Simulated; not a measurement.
# RhO2Si2, PBE with spin-orbit coupling: a self-consistent calculation at fixed positions

Program: an electronic-structure code (development build), plane waves with its own PAW datasets. The cell is a known structure type with other elements put in, at an estimated volume. It was generated, and needn't be a real material.

## Input

Lengths are in Å, energies in eV and positions fractional. Keys for the starting density, mixing and convergence are left out.

```yaml
crystal:
  lattice:
    - [0.0, 2.898398, 0.0]
    - [4.389203, 0.0, 0.0]
    - [2.194601, 1.449199, -4.768466]
  atoms:
    - { symbol: Rh, position: [0.0, 0.0, 0.0], spin: 1, spin_axis: [0.403, 0.26612, -0.87565] }
    - { symbol: O, position: [0.3627, 0.8627, 0.2746] }
    - { symbol: O, position: [0.6373, 0.1373, 0.7254] }
    - { symbol: Si, position: [0.35758, 0.35758, 0.28484] }
    - { symbol: Si, position: [0.64242, 0.64242, 0.71516] }
kpoints:
  mp_grid: { grid: [6, 5, 4], shift: [0.5, 0.5, 0.0] }
magnetization:
  noncollinear: true
  spin_orbit: true
scf:
  occupations: { method: gaussian, width: 0.0144 }
hamiltonian:
  pseudopotentials: { kind: paw_fr }
  xc: pbe
basis:
  ecutwfc: 420
```

## Result

- Free energy: -8806.4643 eV per cell, -1761.2929 eV per atom (its zero depends on the PAW datasets)
- Energy extrapolated to zero smearing: -8806.4640 eV per cell
- Valence electrons: 37
- k-points at the start of the run: 60
- Spin: spinor wavefunctions, with every site's spin moment under 0.01 μB

Electrons near each atom are the smooth valence density's integral over a sphere (radii in Å: Rh 1.40, O 0.95, Si 1.40). The spheres may overlap, only waves up to 11 Å⁻¹ are summed, and the values aren't ionic charges.

| Atom | Electrons |
|---|---|
| Rh 1 | 17.00 |
| O 2 | 5.72 |
| O 3 | 5.72 |
| Si 4 | 3.02 |
| Si 5 | 3.02 |

Long-wave Fourier components of the smooth valence density, as its integral over the cell times exp(-iG·r), in electrons:

| h k l | d, Å | Re | Im |
|---|---|---|---|
| 0 0 1 | 4.769 | 11.3 | 0.00 |
| 0 1 0 | 3.987 | 17.0 | 0.00 |
| 0 1 1 | 3.987 | 17.0 | 0.00 |
| 1 0 0 | 2.773 | 3.74 | 0.00 |
| 1 0 1 | 2.773 | 3.74 | 0.00 |
| 0 1 -1 | 2.575 | 3.50 | 0.00 |
| 0 1 2 | 2.575 | 3.50 | 0.00 |
| 1 1 1 | 2.419 | 1.94 | 0.00 |
| 1 -1 0 | 2.419 | 1.94 | 0.00 |
| 0 0 2 | 2.384 | 0.95 | 0.00 |
| 0 2 1 | 2.195 | 14.7 | 0.00 |
| 1 1 0 | 2.157 | 8.53 | 0.00 |
| 1 -1 1 | 2.157 | 8.53 | 0.00 |
| 1 1 2 | 2.157 | 8.53 | 0.00 |

This state isn't known to be the ground state.
